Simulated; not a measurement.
# Sr6Ge4N4, r2SCAN: a self-consistent calculation at fixed positions

Program: an electronic-structure code (development build), plane waves with its own PAW datasets. The cell is a slab in vacuum. It was generated, and needn't be a real material.

## Input

Lengths are in Å, energies in eV and positions fractional. Keys for the starting density, mixing and convergence are left out.

```yaml
crystal:
  lattice:
    - [8.989527, 0.0, 0.0]
    - [-3.626282, -9.640493, 0.0]
    - [0.0, 0.0, 20.0884391]
  atoms:
    - { symbol: Sr, position: [0.337522, 0.984022, 0.43289258] }
    - { symbol: Sr, position: [0.735639, 0.145268, 0.50449208] }
    - { symbol: Sr, position: [0.547941, 0.731461, 0.48106387] }
    - { symbol: Sr, position: [0.494205, 0.366957, 0.45100055] }
    - { symbol: Sr, position: [0.173926, 0.498238, 0.53040404] }
    - { symbol: Sr, position: [0.934336, 0.791508, 0.56702842] }
    - { symbol: Ge, position: [0.819152, 0.466073, 0.53552323] }
    - { symbol: Ge, position: [0.296681, 0.792524, 0.57687106] }
    - { symbol: Ge, position: [0.920887, 0.967173, 0.44208341] }
    - { symbol: Ge, position: [0.130411, 0.134616, 0.51195818] }
    - { symbol: "N", position: [0.698018, 0.58663, 0.51457879] }
    - { symbol: "N", position: [0.331795, 0.506907, 0.42312894] }
    - { symbol: "N", position: [0.646368, 0.324206, 0.57005606] }
    - { symbol: "N", position: [0.455945, 0.923018, 0.52995892] }
kpoints:
  mp_grid: { grid: [2, 2, 1], shift: [0.0, 0.5, 0.0] }
magnetization:
  spin_polarized: false
scf:
  occupations: { method: fermi_dirac }
  lower_state_search: "off"
hamiltonian:
  pseudopotentials: { kind: paw }
  xc: r2scan
efield:
  axis: 3
  dipole_correction: true
basis:
  ecutwfc: 500
```

## Result

- Free energy: -40077.5088 eV per cell, -2862.6792 eV per atom (its zero depends on the PAW datasets)
- Energy extrapolated to zero smearing: -40077.2710 eV per cell
- Valence electrons: 136
- k-points at the start of the run: 2
- Spin: not polarised

Electrons near each atom are the smooth valence density's integral over a sphere (radii in Å: Sr 1.40, Ge 1.40, N 1.02). The spheres may overlap, only waves up to 11 Å⁻¹ are summed, and the values aren't ionic charges.

| Atom | Electrons |
|---|---|
| Sr 1 | 8.05 |
| Sr 2 | 8.03 |
| Sr 3 | 8.11 |
| Sr 4 | 8.08 |
| Sr 5 | 8.06 |
| Sr 6 | 8.02 |
| Ge 7 | 13.40 |
| Ge 8 | 13.12 |
| Ge 9 | 12.77 |
| Ge 10 | 12.73 |
| N 11 | 4.69 |
| N 12 | 4.49 |
| N 13 | 4.62 |
| N 14 | 4.77 |

Long-wave Fourier components of the smooth valence density, as its integral over the cell times exp(-iG·r), in electrons:

| h k l | d, Å | Re | Im |
|---|---|---|---|
| 0 0 1 | 20.088 | -128 | 4.79 |
| 0 0 2 | 10.044 | 105 | -8.85 |
| 0 1 0 | 9.640 | 5.81 | 7.89 |
| 0 1 1 | 8.691 | -11.0 | -11.6 |
| 0 1 -1 | 8.691 | 0.81 | -0.58 |
| 1 0 0 | 8.414 | 0.24 | -1.93 |
| 1 -1 0 | 7.856 | 2.54 | -7.48 |
| 1 0 1 | 7.761 | -1.23 | 4.24 |
| 1 0 -1 | 7.761 | -0.03 | -3.16 |
| 1 -1 1 | 7.316 | 2.21 | -6.51 |
| 1 -1 -1 | 7.316 | -8.52 | 19.3 |
| 0 1 2 | 6.955 | 13.1 | 11.7 |
| 0 1 -2 | 6.955 | -6.74 | -8.99 |
| 0 0 3 | 6.696 | -73.3 | 11.6 |

This state isn't known to be the ground state.
